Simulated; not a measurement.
# O3PbTi, B3LYP5: a self-consistent calculation at fixed positions

Program: an electronic-structure code (development build), plane waves with its own PAW datasets. The cell is strained, with displaced atoms. It was generated, and needn't be a real material.

## Input

Lengths are in Å, energies in eV and positions fractional. Keys for the starting density, mixing and convergence are left out.

```yaml
crystal:
  lattice:
    - [3.9569248, 0.01619954, 0.04622391]
    - [0.01619954, 3.86661512, 0.03582557]
    - [0.04895787, 0.03794451, 4.1372139]
  atoms:
    - { symbol: O, position: [0.49766461, 0.00465364, 0.61996879] }
    - { symbol: O, position: [0.01623403, 0.49244982, 0.57820957] }
    - { symbol: O, position: [0.48752125, 0.50266366, 0.15010574] }
    - { symbol: Pb, position: [0.99682354, 0.99784676, 0.98050552] }
    - { symbol: Ti, position: [0.48964517, 0.50173546, 0.54093462] }
kpoints:
  mp_grid: { grid: [3, 3, 3], shift: [0, 0, 0] }
magnetization:
  spin_polarized: false
scf:
  occupations: { method: fermi_dirac, width: 0.0257 }
hamiltonian:
  pseudopotentials: { kind: paw }
  xc: b3lyp5
basis:
  ecutwfc: 420
```

## Result

The hybrid ran on the mesh above. Its free energy and density were then corrected to a 5×5×4 mesh, by adding the change that a BLYP run showed between the two meshes.

- Free energy: -16124.8375 eV per cell, -3224.9675 eV per atom (its zero depends on the PAW datasets)
- Valence electrons: 44
- k-points at the start of the run: 14
- Spin: not polarised

Electrons near each atom are the smooth valence density's integral over a sphere (radii in Å: O 0.95, Pb 1.40, Ti 1.40). The spheres may overlap, only waves up to 11 Å⁻¹ are summed, and the values aren't ionic charges.

| Atom | Electrons |
|---|---|
| O 1 | 5.79 |
| O 2 | 5.77 |
| O 3 | 5.86 |
| Pb 4 | 11.82 |
| Ti 5 | 12.65 |

Long-wave Fourier components of the smooth valence density, as the integral over the cell of the density times exp(-iG·r), in electrons:

| h k l | d, Å | Re | Im |
|---|---|---|---|
| 0 0 1 | 4.136 | -4.35 | 5.16 |
| 1 0 0 | 3.956 | -4.35 | -1.39 |
| 0 1 0 | 3.866 | -4.33 | -0.09 |
| 1 0 1 | 2.893 | 10.7 | 2.56 |
| 0 1 1 | 2.850 | 12.0 | 3.95 |
| 1 0 -1 | 2.826 | 10.3 | -0.86 |
| 0 1 -1 | 2.799 | 11.4 | -3.20 |
| 1 1 0 | 2.776 | 9.23 | 1.19 |
| 1 -1 0 | 2.754 | 9.18 | 1.43 |
| 1 1 1 | 2.337 | 8.03 | -5.43 |
| 1 -1 1 | 2.296 | 7.88 | -5.65 |
| 1 -1 -1 | 2.289 | 7.83 | 4.55 |
| 1 1 -1 | 2.274 | 7.85 | 4.87 |
| 0 0 2 | 2.068 | 9.66 | -10.3 |

This state isn't known to be the ground state.
